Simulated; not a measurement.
# Co2N4C2, PBEsol with on-site exact exchange: a self-consistent calculation at fixed positions

Program: an electronic-structure code (development build), plane waves with its own PAW datasets. The cell is strained, with displaced atoms. It was generated, and needn't be a real material.

## Input

Lengths are in Å, energies in eV and positions fractional. Keys for the starting density, mixing and convergence are left out.

```yaml
crystal:
  lattice:
    - [1.65571, 2.92867, -0.053277]
    - [-1.542938, 2.863561, 0.00959]
    - [-0.183737, -0.073717, 9.520877]
  atoms:
    - { symbol: Co, position: [0.978688, 0.037749, 0.505322], spin: 3.0 }
    - { symbol: Co, position: [0.986257, 0.014425, 0.995185], spin: -3.0 }
    - { symbol: "N", position: [0.637768, 0.668599, 0.387923] }
    - { symbol: "N", position: [0.343606, 0.321334, 0.883185] }
    - { symbol: "N", position: [0.685082, 0.669148, 0.116946] }
    - { symbol: "N", position: [0.313135, 0.370359, 0.622591] }
    - { symbol: C, position: [0.670748, 0.694345, 0.245449] }
    - { symbol: C, position: [0.331342, 0.362785, 0.74351] }
kpoints:
  mp_grid: { grid: [6, 6, 2], shift: [0.0, 0.5, 0.0] }
magnetization:
  spin_polarized: true
scf:
  occupations: { method: gaussian, width: 0.0143 }
hamiltonian:
  pseudopotentials: { kind: paw }
  xc: pbesol
  hubbard:
    projectors: all-electron-ortho-atomic
    sites: [{ species: Co, l: d, exx: { coeff: 0.13 } }]
basis:
  ecutwfc: 420
```

## Result

- Free energy: -12181.0817 eV per cell, -1522.6352 eV per atom (its zero depends on the PAW datasets)
- Energy extrapolated to zero smearing: -12181.0817 eV per cell
- Valence electrons: 62
- k-points at the start of the run: 36
- Spin: collinear
- Total spin moment of the cell: about 0.0 μB

Electrons near each atom are the smooth valence density's integral over a sphere (radii in Å: Co 1.39, N 1.02, C 1.06). The spheres may overlap, only waves up to 11 Å⁻¹ are summed, and the values aren't ionic charges. The spin moments are the program's own, from other spheres that don't overlap.

| Atom | Electrons | Spin moment, μB |
|---|---|---|
| Co 1 | 16.32 | 2.42 |
| Co 2 | 16.29 | -2.45 |
| N 3 | 5.07 | 0.03 |
| N 4 | 5.16 | -0.02 |
| N 5 | 5.32 | 0.00 |
| N 6 | 5.52 | 0.00 |
| C 7 | 4.77 | 0.00 |
| C 8 | 5.18 | 0.00 |

Long-wave Fourier components of the smooth valence density, as the integral over the cell of the density times exp(-iG·r), in electrons:

| h k l | d, Å | Re | Im |
|---|---|---|---|
| 0 0 1 | 9.515 | -0.02 | 1.26 |
| 0 0 2 | 4.757 | 25.0 | -0.46 |
| 0 0 3 | 3.172 | 0.11 | 2.03 |
| 1 1 0 | 2.894 | 16.1 | -0.72 |
| 1 0 0 | 2.845 | 15.7 | 2.38 |
| 1 1 -1 | 2.780 | 9.92 | 0.01 |
| 1 1 1 | 2.758 | -11.5 | 2.73 |
| 1 0 -1 | 2.757 | -10.3 | -0.78 |
| 0 1 0 | 2.752 | 14.9 | -3.22 |
| 1 0 1 | 2.695 | 10.6 | 0.90 |
| 0 1 1 | 2.662 | 11.1 | 1.11 |
| 0 1 -1 | 2.625 | -9.06 | 1.56 |
| 1 1 -2 | 2.488 | 22.9 | -2.40 |
| 1 0 -2 | 2.487 | 23.0 | 3.85 |

This state isn't known to be the ground state.
